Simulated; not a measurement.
# In2Ca4Al2, r2SCAN: a self-consistent calculation at fixed positions

Program: an electronic-structure code (development build), plane waves with its own PAW datasets. The cell is a known structure type with other elements put in, at an estimated volume, with no exact symmetry. It was generated, and needn't be a real material.

## Input

Lengths are in Å, energies in eV and positions fractional. Keys for the starting density, mixing and convergence are left out.

```yaml
crystal:
  lattice:
    - [3.68033285, 0.02142811, 0.06880196]
    - [1.77887761, -10.32356915, 0.18411904]
    - [-0.09679359, 0.073644, -5.07506426]
  atoms:
    - { symbol: In, position: [0.021117, 0.92185, 0.744502] }
    - { symbol: In, position: [0.97425, 0.087632, 0.243192] }
    - { symbol: Ca, position: [0.219017, 0.561766, 0.739923] }
    - { symbol: Ca, position: [0.761145, 0.434612, 0.244487] }
    - { symbol: Al, position: [0.812711, 0.395422, 0.761624] }
    - { symbol: Al, position: [0.200822, 0.598709, 0.250964] }
    - { symbol: Ca, position: [0.386008, 0.239393, 0.750497] }
    - { symbol: Ca, position: [0.627177, 0.758231, 0.249197] }
kpoints:
  mp_grid: { grid: [5, 2, 4], shift: [0.5, 0.5, 0.0] }
magnetization:
  spin_polarized: false
scf:
  occupations: { method: fermi_dirac, width: 0.0444 }
  lower_state_search: "off"
hamiltonian:
  pseudopotentials: { kind: paw }
  xc: r2scan
basis:
  ecutwfc: 500
```

## Result

- Free energy: -19583.1620 eV per cell, -2447.8952 eV per atom (its zero depends on the PAW datasets)
- Energy extrapolated to zero smearing: -19583.1463 eV per cell
- Valence electrons: 72
- k-points at the start of the run: 20
- Spin: not polarised

Electrons near each atom are the smooth valence density's integral over a sphere (radii in Å: In 1.40, Ca 1.40, Al 1.40). The spheres may overlap, only waves up to 11 Å⁻¹ are summed, and the values aren't ionic charges.

| Atom | Electrons |
|---|---|
| In 1 | 11.37 |
| In 2 | 11.37 |
| Ca 3 | 8.93 |
| Ca 4 | 8.94 |
| Al 5 | 2.56 |
| Al 6 | 2.56 |
| Ca 7 | 8.69 |
| Ca 8 | 8.66 |

Long-wave Fourier components of the smooth valence density, as its integral over the cell times exp(-iG·r), in electrons:

| h k l | d, Å | Re | Im |
|---|---|---|---|
| 0 1 0 | 10.330 | 0.84 | -0.91 |
| 0 2 0 | 5.165 | 7.25 | -0.58 |
| 0 0 1 | 5.071 | 0.05 | -0.01 |
| 0 1 -1 | 4.606 | -0.77 | -1.16 |
| 0 1 1 | 4.500 | 1.06 | -0.34 |
| 0 2 -1 | 3.673 | 6.27 | -1.09 |
| 1 0 0 | 3.629 | 10.5 | 0.70 |
| 1 1 0 | 3.613 | 11.0 | 0.30 |
| 0 2 1 | 3.567 | -6.38 | 0.99 |
| 0 3 0 | 3.443 | -6.05 | -0.17 |
| 1 -1 0 | 3.261 | 13.1 | -0.01 |
| 1 2 0 | 3.228 | 9.13 | -1.24 |
| 1 1 -1 | 3.004 | 23.1 | -0.33 |
| 1 0 -1 | 2.997 | -20.1 | 0.24 |

This state isn't known to be the ground state.
